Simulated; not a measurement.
# O3Mn2K2, LDA +U: a self-consistent calculation at fixed positions

Program: an electronic-structure code (development build), plane waves with its own PAW datasets. The cell is a known structure type with other elements put in, at an estimated volume. It was generated, and needn't be a real material.

## Input

Lengths are in Å, energies in eV and positions fractional. Keys for the starting density, mixing and convergence are left out.

```yaml
crystal:
  lattice:
    - [2.85098381, 1.64601654, 4.53769608]
    - [-2.85098381, 1.64601654, 4.53769608]
    - [0.0, -3.29203308, 4.53769608]
  atoms:
    - { symbol: O, position: [0.0, 0.0, 0.5] }
    - { symbol: O, position: [0.5, 0.0, 0.0] }
    - { symbol: O, position: [0.0, 0.5, 0.0] }
    - { symbol: Mn, position: [0.24013, 0.24013, 0.24013], spin: 4.5, spin_axis: [1.0, 0.0, 0.0] }
    - { symbol: Mn, position: [0.75987, 0.75987, 0.75987], spin: 4.5, spin_axis: [-0.5, 0.86602, 0.0] }
    - { symbol: K, position: [0.0, 0.0, 0.0] }
    - { symbol: K, position: [0.5, 0.5, 0.5] }
kpoints:
  mp_grid: { grid: [4, 4, 4], shift: [0.5, 0.5, 0.5] }
magnetization:
  noncollinear: true
  spin_orbit: false
scf:
  occupations: { method: gaussian, width: 0.0607 }
hamiltonian:
  pseudopotentials: { kind: paw }
  xc: lda
  hubbard:
    projectors: all-electron-ortho-atomic
    sites: [{ species: Mn, l: d, u_eff: 5.97 }]
basis:
  ecutwfc: 420
```

## Result

- Free energy: -12335.9006 eV per cell, -1762.2715 eV per atom (its zero depends on the PAW datasets)
- Energy extrapolated to zero smearing: -12335.8971 eV per cell
- Valence electrons: 66
- k-points at the start of the run: 64
- Spin: spinor wavefunctions
- Total spin moment of the cell: about (4.9, 8.4, 0.0) μB

Electrons near each atom are the smooth valence density's integral over a sphere (radii in Å: O 0.95, Mn 1.40, K 1.40). The spheres may overlap, only waves up to 11 Å⁻¹ are summed, and the values aren't ionic charges. The spin moments are the program's own, under a smooth weight round each atom that overlaps its neighbours', so an atom can show some of a neighbour's spin and they needn't add up to the total.

| Atom | Electrons | Spin moment (x, y, z), μB |
|---|---|---|
| O 1 | 5.64 | 0.20, 0.35, 0.00 |
| O 2 | 5.64 | 0.20, 0.35, 0.00 |
| O 3 | 5.64 | 0.20, 0.35, 0.00 |
| Mn 4 | 14.61 | 2.04, 3.57, 0.00 |
| Mn 5 | 14.61 | 2.07, 3.55, 0.00 |
| K 6 | 7.90 | 0.01, 0.02, 0.00 |
| K 7 | 7.88 | 0.01, 0.02, 0.00 |

Eigenvalues of the Hubbard occupation matrices (spin and orbital together):

- Mn 4 3d: 0.04 0.05 0.05 0.10 0.10 0.95 0.95 0.98 0.99 0.99
- Mn 5 3d: 0.04 0.05 0.05 0.10 0.10 0.95 0.95 0.98 0.99 0.99

Long-wave Fourier components of the smooth valence density, as its integral over the cell times exp(-iG·r), in electrons:

| h k l | d, Å | Re | Im |
|---|---|---|---|
| 0 0 1 | 4.642 | 7.13 | 0.00 |
| 0 1 0 | 4.642 | 7.13 | 0.00 |
| 1 0 0 | 4.642 | 7.13 | 0.00 |
| 1 1 1 | 4.538 | -21.2 | 0.00 |
| 1 1 0 | 3.997 | -16.0 | 0.00 |
| 1 0 1 | 3.997 | -16.0 | 0.00 |
| 0 1 1 | 3.997 | -16.0 | 0.00 |
| 0 1 -1 | 2.851 | 25.1 | 0.00 |
| 1 0 -1 | 2.851 | 25.1 | 0.00 |
| 1 -1 0 | 2.851 | 25.1 | 0.00 |
| 1 1 2 | 2.802 | 24.3 | 0.00 |
| 1 2 1 | 2.802 | 24.3 | 0.00 |
| 2 1 1 | 2.802 | 24.3 | 0.00 |
| 1 1 -1 | 2.429 | -10.2 | 0.00 |

This state isn't known to be the ground state.
